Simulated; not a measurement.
# Cs2Er2Cd2Te6, PBE: a self-consistent calculation at fixed positions

Program: an electronic-structure code (development build), plane waves with its own PAW datasets. The cell is strained, with displaced atoms. It was generated, and needn't be a real material.

## Input

Lengths are in Å, energies in eV and positions fractional. Keys for the starting density, mixing and convergence are left out.

```yaml
crystal:
  lattice:
    - [4.29028, 0.020732, 0.034535]
    - [2.10609, -8.097574, 0.000864]
    - [-0.090588, -0.022843, -11.159403]
  atoms:
    - { symbol: Cs, position: [0.258687, 0.492311, 0.753249] }
    - { symbol: Cs, position: [0.750211, 0.494758, 0.233729] }
    - { symbol: Er, position: [0.023594, 0.008246, 0.494279] }
    - { symbol: Er, position: [0.003948, 0.996557, 0.998272] }
    - { symbol: Cd, position: [0.473996, 0.074361, 0.248842] }
    - { symbol: Cd, position: [0.548809, 0.928395, 0.758308] }
    - { symbol: Te, position: [0.089926, 0.872405, 0.240717] }
    - { symbol: Te, position: [0.905845, 0.115292, 0.749305] }
    - { symbol: Te, position: [0.352804, 0.246733, 0.458285] }
    - { symbol: Te, position: [0.604525, 0.752998, 0.956778] }
    - { symbol: Te, position: [0.663226, 0.734539, 0.553942] }
    - { symbol: Te, position: [0.386696, 0.235, 0.04238] }
kpoints:
  mp_grid: { grid: [4, 3, 2], shift: [0.5, 0.5, 0.5] }
magnetization:
  spin_polarized: false
scf:
  occupations: { method: fermi_dirac, width: 0.0684 }
  lower_state_search: "off"
hamiltonian:
  pseudopotentials: { kind: paw }
  xc: pbe
basis:
  ecutwfc: 420
```

## Result

- Free energy: -93911.8561 eV per cell, -7825.9880 eV per atom (its zero depends on the PAW datasets)
- Energy extrapolated to zero smearing: -93911.5000 eV per cell
- Valence electrons: 198
- k-points at the start of the run: 12
- Spin: not polarised

Electrons near each atom are the smooth valence density's integral over a sphere (radii in Å: Cs 1.40, Er 1.40, Cd 1.40, Te 1.40). The spheres may overlap, only waves up to 11 Å⁻¹ are summed, and the values aren't ionic charges.

| Atom | Electrons |
|---|---|
| Cs 1 | 6.70 |
| Cs 2 | 6.70 |
| Er 3 | 20.05 |
| Er 4 | 20.14 |
| Cd 5 | 18.96 |
| Cd 6 | 19.04 |
| Te 7 | 14.31 |
| Te 8 | 14.37 |
| Te 9 | 14.26 |
| Te 10 | 14.27 |
| Te 11 | 14.16 |
| Te 12 | 14.28 |

Long-wave Fourier components of the smooth valence density, as its integral over the cell times exp(-iG·r), in electrons:

| h k l | d, Å | Re | Im |
|---|---|---|---|
| 0 0 1 | 11.158 | 3.27 | 0.73 |
| 0 1 0 | 8.108 | 81.2 | -0.67 |
| 0 1 1 | 6.571 | -9.11 | 2.33 |
| 0 1 -1 | 6.547 | 15.6 | 3.25 |
| 0 0 2 | 5.579 | 9.29 | -0.95 |
| 0 1 2 | 4.605 | 0.70 | 1.61 |
| 0 1 -2 | 4.588 | -2.18 | -4.78 |
| 1 0 0 | 4.157 | -8.81 | -0.33 |
| 1 1 0 | 4.137 | -8.54 | -0.99 |
| 0 2 0 | 4.054 | 17.1 | -5.02 |
| 1 0 -1 | 3.917 | 15.3 | 2.01 |
| 1 1 -1 | 3.898 | -7.61 | 3.22 |
| 1 0 1 | 3.874 | -25.2 | 0.78 |
| 1 1 1 | 3.861 | 13.2 | 0.85 |

This state isn't known to be the ground state.
